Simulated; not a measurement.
# In2Si2O7, r2SCAN: a self-consistent calculation at fixed positions

Program: an electronic-structure code (development build), plane waves with its own PAW datasets. The cell matches entry 8101227 of the Crystallography Open Database, at 0.974 times its volume per atom.

## Input

Lengths are in Å, energies in eV and positions fractional. Keys for the starting density, mixing and convergence are left out.

```yaml
crystal:
  lattice:
    - [3.283698, 4.263951, 0.0]
    - [3.283698, -4.263951, 0.0]
    - [1.044718, 0.0, -4.546897]
  atoms:
    - { symbol: In, position: [0.30771, 0.69229, 0.0] }
    - { symbol: In, position: [0.69229, 0.30771, 0.0] }
    - { symbol: Si, position: [0.2203, 0.2203, 0.5899] }
    - { symbol: Si, position: [0.7797, 0.7797, 0.4101] }
    - { symbol: O, position: [0.0, 0.0, 0.5] }
    - { symbol: O, position: [0.3902, 0.3902, 0.2823] }
    - { symbol: O, position: [0.6098, 0.6098, 0.7177] }
    - { symbol: O, position: [0.3912, 0.0784, 0.7817] }
    - { symbol: O, position: [0.9216, 0.6088, 0.2183] }
    - { symbol: O, position: [0.6088, 0.9216, 0.2183] }
    - { symbol: O, position: [0.0784, 0.3912, 0.7817] }
kpoints:
  mp_grid: { grid: [4, 4, 4], shift: [0.5, 0.5, 0.0] }
magnetization:
  spin_polarized: false
scf:
  occupations: { method: fermi_dirac }
  lower_state_search: "off"
hamiltonian:
  pseudopotentials: { kind: paw }
  xc: r2scan
basis:
  ecutwfc: 500
```

## Result

- Free energy: -16491.1692 eV per cell, -1499.1972 eV per atom (its zero depends on the PAW datasets)
- Energy extrapolated to zero smearing: -16491.1692 eV per cell
- Valence electrons: 76
- k-points at the start of the run: 22
- Spin: not polarised

Electrons near each atom are the smooth valence density's integral over a sphere (radii in Å: In 1.40, Si 1.40, O 0.95). The spheres may overlap, only waves up to 11 Å⁻¹ are summed, and the values aren't ionic charges.

| Atom | Electrons |
|---|---|
| In 1 | 11.63 |
| In 2 | 11.63 |
| Si 3 | 7.53 |
| Si 4 | 7.53 |
| O 5 | 6.07 |
| O 6 | 5.95 |
| O 7 | 5.95 |
| O 8 | 5.90 |
| O 9 | 5.90 |
| O 10 | 5.90 |
| O 11 | 5.90 |

Long-wave Fourier components of the smooth valence density, as its integral over the cell times exp(-iG·r), in electrons:

| h k l | d, Å | Re | Im |
|---|---|---|---|
| 0 1 0 | 5.119 | -8.26 | 0.00 |
| 1 0 0 | 5.119 | -8.26 | 0.00 |
| 0 0 1 | 4.547 | 12.8 | 0.00 |
| 1 -1 0 | 4.264 | -2.61 | 0.00 |
| 0 1 1 | 3.749 | -3.76 | 0.00 |
| 1 0 1 | 3.749 | -3.76 | 0.00 |
| 1 1 0 | 3.200 | 1.59 | 0.00 |
| 0 1 -1 | 3.132 | -14.2 | 0.00 |
| 1 0 -1 | 3.132 | -14.2 | 0.00 |
| 1 -1 1 | 3.110 | -21.1 | 0.00 |
| 1 -1 -1 | 3.110 | -21.1 | 0.00 |
| 1 1 1 | 2.946 | 20.1 | 0.00 |
| 1 -2 0 | 2.598 | 8.18 | 0.00 |
| 2 -1 0 | 2.598 | 8.18 | 0.00 |

This state isn't known to be the ground state.
